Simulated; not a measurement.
# SrSn3Pd, r2SCAN: a self-consistent calculation at fixed positions

Program: an electronic-structure code (development build), plane waves with its own PAW datasets. The cell is a crystal's, with a point defect. It was generated, and needn't be a real material.

## Input

Lengths are in Å, energies in eV and positions fractional. Keys for the starting density, mixing and convergence are left out.

```yaml
crystal:
  lattice:
    - [-0.007568, 4.761674, 0.055686]
    - [4.762383, -0.007568, 0.015086]
    - [2.359722, 2.311776, -5.679238]
  atoms:
    - { symbol: Sr, position: [0.999274, 0.985613, 0.00177] }
    - { symbol: Sn, position: [0.61205, 0.649311, 0.724556] }
    - { symbol: Sn, position: [0.745508, 0.261339, 0.522735] }
    - { symbol: Sn, position: [0.216506, 0.756233, 0.517445] }
    - { symbol: Pd, position: [0.428357, 0.439217, 0.18486] }
kpoints:
  mp_grid: { grid: [4, 4, 3], shift: [0.5, 0.5, 0.5] }
magnetization:
  spin_polarized: false
scf:
  occupations: { method: fermi_dirac, width: 0.0416 }
  lower_state_search: "off"
hamiltonian:
  pseudopotentials: { kind: paw }
  xc: r2scan
basis:
  ecutwfc: 500
```

## Result

- Free energy: -28657.4508 eV per cell, -5731.4902 eV per atom (its zero depends on the PAW datasets)
- Energy extrapolated to zero smearing: -28657.4416 eV per cell
- Valence electrons: 70
- k-points at the start of the run: 24
- Spin: not polarised

Electrons near each atom are the smooth valence density's integral over a sphere (radii in Å: Sr 1.40, Sn 1.40, Pd 1.40). The spheres may overlap, only waves up to 11 Å⁻¹ are summed, and the values aren't ionic charges.

| Atom | Electrons |
|---|---|
| Sr 1 | 7.97 |
| Sn 2 | 12.63 |
| Sn 3 | 12.40 |
| Sn 4 | 12.39 |
| Pd 5 | 17.21 |

Long-wave Fourier components of the smooth valence density, as its integral over the cell times exp(-iG·r), in electrons:

| h k l | d, Å | Re | Im |
|---|---|---|---|
| 0 0 1 | 5.713 | -11.2 | -0.14 |
| 1 0 0 | 4.431 | -12.9 | 0.76 |
| 0 1 0 | 4.406 | -13.7 | 3.72 |
| 0 1 1 | 4.386 | -10.7 | 3.19 |
| 1 0 1 | 4.359 | -12.3 | 0.50 |
| 1 -1 0 | 3.372 | 8.92 | -0.62 |
| 1 1 1 | 3.361 | 8.29 | -1.77 |
| 1 0 -1 | 3.008 | 10.1 | -6.61 |
| 0 1 -1 | 2.984 | 11.4 | -7.47 |
| 0 1 2 | 2.965 | 14.5 | 6.66 |
| 1 0 2 | 2.941 | 17.3 | 7.63 |
| 1 1 0 | 2.924 | 27.4 | 1.87 |
| 1 -1 -1 | 2.920 | 24.0 | 7.17 |
| 1 -1 1 | 2.889 | 22.2 | -2.40 |

This state isn't known to be the ground state.
